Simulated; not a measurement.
# Pb2Ag2Br2As2, a composed functional: a self-consistent calculation at fixed positions

Program: an electronic-structure code (development build), plane waves with its own PAW datasets. The cell is a known structure type with other elements put in, then strained and with its atoms displaced. It was generated, and needn't be a real material.

## Input

Lengths are in Å, energies in eV and positions fractional. Keys for the starting density, mixing and convergence are left out.

```yaml
crystal:
  lattice:
    - [4.161636, -0.073722, -0.02038]
    - [-0.073722, 4.239858, -0.032161]
    - [-0.056672, -0.089431, 11.732493]
  atoms:
    - { symbol: Pb, position: [0.272828, 0.205071, 0.890341] }
    - { symbol: Pb, position: [0.77969, 0.764883, 0.115738] }
    - { symbol: Ag, position: [0.254649, 0.25427, 0.35101] }
    - { symbol: Ag, position: [0.777234, 0.723345, 0.657517] }
    - { symbol: Br, position: [0.272815, 0.269266, 0.598748] }
    - { symbol: Br, position: [0.714034, 0.722312, 0.404053] }
    - { symbol: As, position: [0.748328, 0.277528, 0.987792] }
    - { symbol: As, position: [0.229795, 0.745775, 0.999229] }
kpoints:
  mp_grid: { grid: [3, 3, 1], shift: [0, 0, 0] }
magnetization:
  spin_polarized: false
scf:
  occupations: { method: fermi_dirac }
hamiltonian:
  pseudopotentials: { kind: paw }
  xc:
    exchange: pbe
    correlation: pbe
    exx: { coeff: 0.127, omega: 0.328 }
basis:
  ecutwfc: 420
```

## Result

The hybrid ran on the mesh above. Its free energy and density were then corrected to a 4×4×2 mesh, by adding the change that a PBE run showed between the two meshes.

- Free energy: -54275.9028 eV per cell, -6784.4879 eV per atom (its zero depends on the PAW datasets)
- Valence electrons: 110
- k-points at the start of the run: 5
- Spin: not polarised

Electrons near each atom are the smooth valence density's integral over a sphere (radii in Å: Pb 1.40, Ag 1.40, Br 1.40, As 1.40). The spheres may overlap, only waves up to 11 Å⁻¹ are summed, and the values aren't ionic charges.

| Atom | Electrons |
|---|---|
| Pb 1 | 12.60 |
| Pb 2 | 12.41 |
| Ag 3 | 17.78 |
| Ag 4 | 17.77 |
| Br 5 | 6.03 |
| Br 6 | 6.04 |
| As 7 | 14.66 |
| As 8 | 14.69 |

Long-wave Fourier components of the smooth valence density, as its integral over the cell times exp(-iG·r), in electrons:

| h k l | d, Å | Re | Im |
|---|---|---|---|
| 0 0 1 | 11.731 | 17.3 | 1.46 |
| 0 0 2 | 5.865 | 22.1 | 2.58 |
| 0 1 0 | 4.237 | -3.01 | 0.28 |
| 1 0 0 | 4.160 | 2.29 | -0.27 |
| 0 1 -1 | 4.005 | 9.30 | 1.68 |
| 0 1 1 | 3.966 | -3.29 | 0.28 |
| 1 0 -1 | 3.933 | 9.67 | -0.10 |
| 0 0 3 | 3.910 | 43.7 | 1.02 |
| 1 0 1 | 3.908 | -6.16 | 1.20 |
| 0 1 -2 | 3.460 | -38.2 | -4.33 |
| 0 1 2 | 3.410 | 35.9 | 1.33 |
| 1 0 -2 | 3.409 | -34.0 | 3.63 |
| 1 0 2 | 3.377 | 33.8 | -7.34 |
| 1 -1 0 | 3.022 | 24.8 | -10.9 |

This state isn't known to be the ground state.
